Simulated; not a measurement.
# O6Ta6N6, PBE: a self-consistent calculation at fixed positions

Program: an electronic-structure code (development build), plane waves with its own PAW datasets. The cell is a slab in vacuum. It was generated, and needn't be a real material.

## Input

Lengths are in Å, energies in eV and positions fractional. Keys for the starting density, mixing and convergence are left out.

```yaml
crystal:
  lattice:
    - [3.936284, 0.0, 0.0]
    - [-0.001315, 7.107178, 0.0]
    - [0.0, 0.0, 25.46007564]
  atoms:
    - { symbol: O, position: [0.504201, 0.202677, 0.36508332] }
    - { symbol: O, position: [0.480651, 0.713905, 0.60126717] }
    - { symbol: Ta, position: [0.983673, 0.209568, 0.35949558] }
    - { symbol: Ta, position: [0.986822, 0.707272, 0.60187983] }
    - { symbol: O, position: [0.496633, 0.710083, 0.2800647] }
    - { symbol: O, position: [0.475894, 0.208846, 0.51920293] }
    - { symbol: O, position: [0.482474, 0.710629, 0.44152858] }
    - { symbol: O, position: [0.485355, 0.213708, 0.68063461] }
    - { symbol: Ta, position: [0.007615, 0.707698, 0.27634902] }
    - { symbol: Ta, position: [0.978755, 0.219554, 0.52004379] }
    - { symbol: Ta, position: [0.991298, 0.705525, 0.43818597] }
    - { symbol: Ta, position: [0.995667, 0.218333, 0.68076528] }
    - { symbol: "N", position: [0.011292, 0.705581, 0.36169337] }
    - { symbol: "N", position: [0.009487, 0.200649, 0.601841] }
    - { symbol: "N", position: [0.987879, 0.453038, 0.48004617] }
    - { symbol: "N", position: [0.969408, 0.96353, 0.72242095] }
    - { symbol: "N", position: [0.999076, 0.964965, 0.48108588] }
    - { symbol: "N", position: [0.986852, 0.457102, 0.72365099] }
kpoints:
  mp_grid: { grid: [5, 3, 1], shift: [0.5, 0.5, 0.0] }
magnetization:
  spin_polarized: false
scf:
  occupations: { method: fermi_dirac }
hamiltonian:
  pseudopotentials: { kind: paw }
  xc: pbe
basis:
  ecutwfc: 420
```

## Result

- Free energy: -65289.0768 eV per cell, -3627.1709 eV per atom (its zero depends on the PAW datasets)
- Energy extrapolated to zero smearing: -65288.7542 eV per cell
- Valence electrons: 144
- k-points at the start of the run: 8
- Spin: not polarised

Electrons near each atom are the smooth valence density's integral over a sphere (radii in Å: O 0.95, Ta 1.40, N 1.02). The spheres may overlap, only waves up to 11 Å⁻¹ are summed, and the values aren't ionic charges.

| Atom | Electrons |
|---|---|
| O 1 | 5.71 |
| O 2 | 5.71 |
| Ta 3 | 10.95 |
| Ta 4 | 10.87 |
| O 5 | 5.71 |
| O 6 | 5.70 |
| O 7 | 5.71 |
| O 8 | 5.67 |
| Ta 9 | 11.12 |
| Ta 10 | 11.69 |
| Ta 11 | 11.60 |
| Ta 12 | 11.74 |
| N 13 | 4.72 |
| N 14 | 4.71 |
| N 15 | 4.78 |
| N 16 | 4.31 |
| N 17 | 4.64 |
| N 18 | 4.38 |

Long-wave Fourier components of the smooth valence density, as the integral over the cell of the density times exp(-iG·r), in electrons:

| h k l | d, Å | Re | Im |
|---|---|---|---|
| 0 0 1 | 25.460 | -93.3 | -1.43 |
| 0 0 2 | 12.730 | 4.99 | 0.40 |
| 0 0 3 | 8.487 | 24.4 | -1.33 |
| 0 1 0 | 7.107 | -1.21 | -0.92 |
| 0 1 1 | 6.846 | 22.9 | 9.27 |
| 0 1 -1 | 6.846 | -23.1 | -1.66 |
| 0 0 4 | 6.365 | 3.35 | 5.61 |
| 0 1 2 | 6.205 | -9.93 | -6.13 |
| 0 1 -2 | 6.205 | 11.6 | -1.10 |
| 0 1 3 | 5.449 | -11.8 | -7.40 |
| 0 1 -3 | 5.449 | 14.5 | -1.43 |
| 0 0 5 | 5.092 | -19.3 | -6.09 |
| 0 1 4 | 4.742 | 3.47 | 2.49 |
| 0 1 -4 | 4.742 | -6.29 | 1.43 |

This state isn't known to be the ground state.
